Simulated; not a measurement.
# Ba2CuIO2, B3LYP: a self-consistent calculation at fixed positions

Program: an electronic-structure code (development build), plane waves with its own PAW datasets. The cell is a known structure type with other elements put in, then strained and with its atoms displaced. It was generated, and needn't be a real material.

## Input

Lengths are in Å, energies in eV and positions fractional. Keys for the starting density, mixing and convergence are left out.

```yaml
crystal:
  lattice:
    - [4.320098, -0.001051, -0.007533]
    - [-2.160959, 3.750426, 0.008419]
    - [-2.177606, 1.262798, 9.912872]
  atoms:
    - { symbol: Ba, position: [0.705315, 0.220406, 0.232137] }
    - { symbol: Ba, position: [0.243677, 0.765993, 0.749972] }
    - { symbol: Cu, position: [0.50418, 0.488514, 0.503238], spin: 1.0 }
    - { symbol: I, position: [0.01005, 0.012816, 0.003573] }
    - { symbol: O, position: [0.379237, 0.552706, 0.319847] }
    - { symbol: O, position: [0.593098, 0.499443, 0.659172] }
kpoints:
  mp_grid: { grid: [3, 3, 1], shift: [0, 0, 0] }
magnetization:
  spin_polarized: true
scf:
  occupations: { method: fermi_dirac }
hamiltonian:
  pseudopotentials: { kind: paw }
  xc: b3lyp
basis:
  ecutwfc: 420
```

## Result

The hybrid ran on the mesh above. Its free energy and density were then corrected to a 5×5×2 mesh, by adding the change that a BLYP run showed between the two meshes.

- Free energy: -27236.6971 eV per cell, -4539.4495 eV per atom (its zero depends on the PAW datasets)
- Valence electrons: 68
- k-points at the start of the run: 5
- Spin: collinear, with every site's spin moment under 0.01 μB

Electrons near each atom are the smooth valence density's integral over a sphere (radii in Å: Ba 1.40, Cu 1.40, I 1.40, O 0.95). The spheres may overlap, only waves up to 11 Å⁻¹ are summed, and the values aren't ionic charges.

| Atom | Electrons |
|---|---|
| Ba 1 | 7.41 |
| Ba 2 | 7.38 |
| Cu 3 | 20.01 |
| I 4 | 15.25 |
| O 5 | 5.68 |
| O 6 | 5.90 |

Long-wave Fourier components of the smooth valence density, as its integral over the cell times exp(-iG·r), in electrons:

| h k l | d, Å | Re | Im |
|---|---|---|---|
| 0 0 1 | 9.908 | -7.17 | -0.36 |
| 0 0 2 | 4.954 | 12.3 | -3.50 |
| 0 1 0 | 3.719 | -12.6 | -0.40 |
| 1 -1 -1 | 3.717 | -14.5 | -0.19 |
| 1 0 0 | 3.712 | -13.1 | -1.23 |
| 0 1 1 | 3.638 | 24.6 | -1.89 |
| 1 0 -1 | 3.631 | 27.7 | -1.34 |
| 1 -1 0 | 3.627 | 24.7 | -0.74 |
| 1 -1 -2 | 3.349 | 37.2 | 0.15 |
| 0 1 -1 | 3.344 | 37.7 | -0.12 |
| 1 0 1 | 3.340 | 32.5 | -0.17 |
| 0 0 3 | 3.303 | 3.99 | 1.90 |
| 0 1 2 | 3.175 | -2.53 | -2.24 |
| 1 0 -2 | 3.170 | -5.16 | -0.38 |

This state isn't known to be the ground state.
